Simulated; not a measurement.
# Ba2Ti2O6, r2SCAN: a self-consistent calculation at fixed positions

Program: an electronic-structure code (development build), plane waves with its own PAW datasets. The cell matches entry 1559963 of the Crystallography Open Database, at 1.013 times its volume per atom.

## Input

Lengths are in Å, energies in eV and positions fractional. Keys for the starting density, mixing and convergence are left out.

```yaml
crystal:
  lattice:
    - [8.10510049, 0.0, 0.0]
    - [0.0, 4.05255025, 0.0]
    - [0.0, 0.0, 4.05255025]
  atoms:
    - { symbol: Ba, position: [0.0, 0.0, 0.0], spin: 0.6 }
    - { symbol: Ba, position: [0.5, 0.0, 0.0], spin: 0.6 }
    - { symbol: Ti, position: [0.25, 0.5, 0.5], spin: -2.0 }
    - { symbol: Ti, position: [0.75, 0.5, 0.5], spin: -2.0 }
    - { symbol: O, position: [0.25, 0.5, 0.0], spin: 0.6 }
    - { symbol: O, position: [0.75, 0.5, 0.0], spin: 0.6 }
    - { symbol: O, position: [0.0, 0.5, 0.5], spin: 0.6 }
    - { symbol: O, position: [0.5, 0.5, 0.5], spin: 0.6 }
    - { symbol: O, position: [0.25, 0.0, 0.5], spin: 0.6 }
    - { symbol: O, position: [0.75, 0.0, 0.5], spin: 0.6 }
kpoints:
  mp_grid: { grid: [3, 5, 5], shift: [0.0, 0.5, 0.5] }
magnetization:
  spin_polarized: true
scf:
  occupations: { method: fermi_dirac }
hamiltonian:
  pseudopotentials: { kind: paw }
  xc: r2scan
total_charge: -1
basis:
  ecutwfc: 500
```

## Result

- Free energy: -20355.3105 eV per cell, -2035.5310 eV per atom (its zero depends on the PAW datasets)
- Valence electrons: 81
- Spin: collinear
- Total spin moment of the cell: about -0.9 μB

Electrons near each atom are the smooth valence density's integral over a sphere (radii in Å: Ba 1.40, Ti 1.40, O 0.95). The spheres may overlap, only waves up to 11 Å⁻¹ are summed, and the values aren't ionic charges. The spin moments are the program's own, from other spheres that don't overlap.

| Atom | Electrons | Spin moment, μB |
|---|---|---|
| Ba 1 | 7.46 | 0.00 |
| Ba 2 | 7.46 | 0.00 |
| Ti 3 | 11.60 | -0.34 |
| Ti 4 | 11.60 | -0.34 |
| O 5 | 5.75 | 0.02 |
| O 6 | 5.75 | 0.02 |
| O 7 | 5.75 | 0.01 |
| O 8 | 5.75 | 0.01 |
| O 9 | 5.75 | 0.02 |
| O 10 | 5.75 | 0.02 |

Long-wave Fourier components of the smooth valence density, as its integral over the cell times exp(-iG·r), in electrons:

| h k l | d, Å | Re | Im |
|---|---|---|---|
| 0 0 1 | 4.053 | -17.3 | 0.00 |
| 0 1 0 | 4.053 | -17.3 | 0.00 |
| 2 0 0 | 4.053 | -17.3 | 0.00 |
| 0 1 1 | 2.866 | 11.3 | 0.00 |
| 0 1 -1 | 2.866 | 11.3 | 0.00 |
| 2 0 1 | 2.866 | 11.3 | 0.00 |
| 2 0 -1 | 2.866 | 11.3 | 0.00 |
| 2 1 0 | 2.866 | 11.3 | 0.00 |
| 2 -1 0 | 2.866 | 11.3 | 0.00 |
| 2 1 1 | 2.340 | 14.5 | 0.00 |
| 2 1 -1 | 2.340 | 14.5 | 0.00 |
| 2 -1 1 | 2.340 | 14.5 | 0.00 |
| 2 -1 -1 | 2.340 | 14.5 | 0.00 |
| 0 0 2 | 2.026 | 30.4 | 0.00 |

This state isn't known to be the ground state.
